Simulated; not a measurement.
# HgTiO3, revPBE0: a self-consistent calculation at fixed positions

Program: an electronic-structure code (development build), plane waves with its own PAW datasets. The cell is a known structure type with other elements put in, then strained and with its atoms displaced. It was generated, and needn't be a real material.

## Input

Lengths are in Å, energies in eV and positions fractional. Keys for the starting density, mixing and convergence are left out.

```yaml
crystal:
  lattice:
    - [3.795292, -0.000665, -0.003935]
    - [-0.000665, 3.801702, -0.000405]
    - [-0.004117, -0.000423, 3.973428]
  atoms:
    - { symbol: Hg, position: [0.997779, 0.995943, 0.000192] }
    - { symbol: Ti, position: [0.49722, 0.503948, 0.537978], spin: 1.0 }
    - { symbol: O, position: [0.496342, 0.495122, 0.104932] }
    - { symbol: O, position: [0.501179, 0.998594, 0.589896] }
    - { symbol: O, position: [0.997658, 0.497847, 0.590081] }
kpoints:
  mp_grid: { grid: [3, 3, 3], shift: [0, 0, 0] }
magnetization:
  spin_polarized: true
scf:
  occupations: { method: fermi_dirac }
hamiltonian:
  pseudopotentials: { kind: paw }
  xc: revpbe0
basis:
  ecutwfc: 420
```

## Result

The hybrid ran on the mesh above. Its free energy and density were then corrected to a 5×5×5 mesh, by adding the change that a revPBE run showed between the two meshes.

- Free energy: -18029.0775 eV per cell, -3605.8155 eV per atom (its zero depends on the PAW datasets)
- Valence electrons: 50
- k-points at the start of the run: 14
- Spin: collinear, with every site's spin moment under 0.01 μB

Electrons near each atom are the smooth valence density's integral over a sphere (radii in Å: Hg 1.40, Ti 1.40, O 0.95). The spheres may overlap, only waves up to 11 Å⁻¹ are summed, and the values aren't ionic charges.

| Atom | Electrons |
|---|---|
| Hg 1 | 18.21 |
| Ti 2 | 12.56 |
| O 3 | 5.78 |
| O 4 | 5.79 |
| O 5 | 5.79 |

Long-wave Fourier components of the smooth valence density, as its integral over the cell times exp(-iG·r), in electrons:

| h k l | d, Å | Re | Im |
|---|---|---|---|
| 0 0 1 | 3.973 | 1.93 | 4.39 |
| 0 1 0 | 3.802 | 1.15 | 0.40 |
| 1 0 0 | 3.795 | 1.15 | 0.05 |
| 1 0 -1 | 2.747 | 14.7 | -0.97 |
| 0 1 -1 | 2.747 | 14.7 | -1.03 |
| 0 1 1 | 2.747 | 14.5 | 1.13 |
| 1 0 1 | 2.742 | 14.5 | 1.20 |
| 1 -1 0 | 2.686 | 13.6 | 0.18 |
| 1 1 0 | 2.686 | 13.6 | 0.50 |
| 1 -1 -1 | 2.227 | 12.7 | 4.25 |
| 1 1 -1 | 2.227 | 12.4 | 5.28 |
| 1 -1 1 | 2.224 | 12.5 | -5.03 |
| 1 1 1 | 2.223 | 12.8 | -4.00 |
| 0 0 2 | 1.987 | 15.3 | -10.6 |

This state isn't known to be the ground state. A hybrid can settle in a wrong state on a partly filled d or f shell, so these values are doubtful.
